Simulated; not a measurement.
# Fe2C2O6, PBE +U: a self-consistent calculation at fixed positions

Program: an electronic-structure code (development build), plane waves with its own PAW datasets. The cell is strained, with displaced atoms. It was generated, and needn't be a real material.

## Input

Lengths are in Å, energies in eV and positions fractional. Keys for the starting density, mixing and convergence are left out.

```yaml
crystal:
  lattice:
    - [4.5506, -0.002831, 0.002675]
    - [-2.277751, 3.939497, 0.003889]
    - [-2.273459, 1.320102, 4.532171]
  atoms:
    - { symbol: Fe, position: [0.987747, 0.004288, 0.006008] }
    - { symbol: Fe, position: [0.507532, 0.451263, 0.506949] }
    - { symbol: C, position: [0.241185, 0.76471, 0.730415] }
    - { symbol: C, position: [0.751481, 0.226256, 0.256679] }
    - { symbol: O, position: [0.517134, 0.724365, 0.765002] }
    - { symbol: O, position: [0.231558, 0.023863, 0.747113] }
    - { symbol: O, position: [0.004759, 0.486346, 0.765357] }
    - { symbol: O, position: [0.499838, 0.268612, 0.235894] }
    - { symbol: O, position: [0.749347, 0.965854, 0.251797] }
    - { symbol: O, position: [0.048901, 0.530062, 0.247734] }
kpoints:
  mp_grid: { grid: [5, 5, 4], shift: [0.5, 0.5, 0.5] }
magnetization:
  spin_polarized: true
scf:
  occupations: { method: cold, width: 0.205 }
hamiltonian:
  pseudopotentials: { kind: paw }
  xc: pbe
  hubbard:
    projectors: all-electron-ortho-atomic
    sites: [{ species: Fe, l: d, u_eff: 2.53 }]
    double_counting: amf
basis:
  ecutwfc: 420
```

## Result

- Free energy: -12864.3273 eV per cell, -1286.4327 eV per atom (its zero depends on the PAW datasets)
- Energy extrapolated to zero smearing: -12864.3273 eV per cell
- Valence electrons: 76
- k-points at the start of the run: 50
- Spin: collinear
- Total spin moment of the cell: about 0.0 μB

Electrons near each atom are the smooth valence density's integral over a sphere (radii in Å: Fe 1.40, C 1.06, O 0.95). The spheres may overlap, only waves up to 11 Å⁻¹ are summed, and the values aren't ionic charges. The spin moments are the program's own, from other spheres that don't overlap.

| Atom | Electrons | Spin moment, μB |
|---|---|---|
| Fe 1 | 16.08 | -0.03 |
| Fe 2 | 16.08 | 0.02 |
| C 3 | 6.65 | 0.00 |
| C 4 | 6.48 | 0.00 |
| O 5 | 6.01 | 0.00 |
| O 6 | 6.11 | 0.01 |
| O 7 | 6.22 | 0.00 |
| O 8 | 6.17 | 0.00 |
| O 9 | 6.18 | 0.00 |
| O 10 | 5.91 | 0.00 |

Long-wave Fourier components of the smooth valence density, as its integral over the cell times exp(-iG·r), in electrons:

| h k l | d, Å | Re | Im |
|---|---|---|---|
| 0 0 1 | 4.532 | 0.93 | 0.05 |
| 1 -1 -1 | 3.787 | -0.24 | 4.73 |
| 1 0 0 | 3.785 | 0.50 | 0.47 |
| 0 1 0 | 3.780 | -0.31 | -3.32 |
| 0 1 1 | 3.412 | 12.1 | 1.88 |
| 1 -1 0 | 3.410 | 13.5 | -1.85 |
| 1 0 -1 | 3.404 | 11.6 | 0.70 |
| 1 0 1 | 2.576 | 30.1 | 0.41 |
| 1 -1 -2 | 2.575 | 29.7 | -1.45 |
| 0 1 -1 | 2.570 | 28.0 | 3.83 |
| 2 -1 -1 | 2.275 | 10.6 | -0.23 |
| 1 -2 -1 | 2.275 | 11.0 | -3.92 |
| 1 1 0 | 2.273 | 14.4 | 4.51 |
| 0 0 2 | 2.266 | -5.08 | -1.20 |

A later search on this cell and these settings reached a state 1.6 meV per atom lower, so the state above isn't the ground state.
